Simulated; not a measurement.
# Cl8Mo2, PBE: a self-consistent calculation at fixed positions

Program: an electronic-structure code (development build), plane waves with its own PAW datasets. The cell is a known structure type with other elements put in, then strained and with its atoms displaced. It was generated, and needn't be a real material.

## Input

Lengths are in Å, energies in eV and positions fractional. Keys for the starting density, mixing and convergence are left out.

```yaml
crystal:
  lattice:
    - [0.008616, 6.584281, -0.094324]
    - [5.854653, -3.284575, 0.10738]
    - [-0.59813, 3.376329, -6.105909]
  atoms:
    - { symbol: Cl, position: [0.1812, 0.189673, 0.840431] }
    - { symbol: Cl, position: [0.816588, 0.804496, 0.170615] }
    - { symbol: Cl, position: [0.31048, 0.75779, 0.185414] }
    - { symbol: Cl, position: [0.691239, 0.219167, 0.829545] }
    - { symbol: Cl, position: [0.287953, 0.740796, 0.688133] }
    - { symbol: Cl, position: [0.227124, 0.26962, 0.320035] }
    - { symbol: Cl, position: [0.729654, 0.267805, 0.298066] }
    - { symbol: Cl, position: [0.766405, 0.749097, 0.71384] }
    - { symbol: Mo, position: [0.287207, 0.996063, 0.001017] }
    - { symbol: Mo, position: [0.713006, 0.989797, 0.014325] }
kpoints:
  mp_grid: { grid: [4, 3, 3], shift: [0.0, 0.5, 0.0] }
magnetization:
  spin_polarized: false
scf:
  occupations: { method: fermi_dirac }
  lower_state_search: "off"
hamiltonian:
  pseudopotentials: { kind: paw }
  xc: pbe
basis:
  ecutwfc: 420
```

## Result

- Free energy: -18555.9893 eV per cell, -1855.5989 eV per atom (its zero depends on the PAW datasets)
- Energy extrapolated to zero smearing: -18555.8742 eV per cell
- Valence electrons: 84
- k-points at the start of the run: 19
- Spin: not polarised

Electrons near each atom are the smooth valence density's integral over a sphere (radii in Å: Cl 1.28, Mo 1.40). The spheres may overlap, only waves up to 11 Å⁻¹ are summed, and the values aren't ionic charges.

| Atom | Electrons |
|---|---|
| Cl 1 | 6.26 |
| Cl 2 | 6.28 |
| Cl 3 | 6.33 |
| Cl 4 | 6.37 |
| Cl 5 | 6.22 |
| Cl 6 | 6.18 |
| Cl 7 | 6.25 |
| Cl 8 | 6.30 |
| Mo 9 | 12.76 |
| Mo 10 | 13.03 |

Long-wave Fourier components of the smooth valence density, as the integral over the cell of the density times exp(-iG·r), in electrons:

| h k l | d, Å | Re | Im |
|---|---|---|---|
| 0 0 1 | 6.050 | 26.6 | -1.35 |
| 0 1 0 | 5.824 | 26.9 | 1.22 |
| 1 -1 1 | 5.333 | -1.75 | 0.42 |
| 1 0 0 | 5.249 | -5.31 | 0.14 |
| 1 0 1 | 5.132 | -3.98 | 1.30 |
| 1 -1 0 | 5.020 | -3.98 | 2.07 |
| 0 1 -1 | 4.446 | 25.4 | 0.33 |
| 0 1 1 | 3.984 | 19.7 | 1.33 |
| 1 -1 2 | 3.425 | -0.04 | 1.01 |
| 1 0 -1 | 3.347 | -3.69 | 1.43 |
| 1 -2 1 | 3.309 | -0.59 | -0.82 |
| 1 1 0 | 3.299 | -3.04 | -0.21 |
| 2 -1 1 | 3.291 | -15.1 | 0.49 |
| 1 0 2 | 3.257 | -1.56 | -0.50 |

This state isn't known to be the ground state.
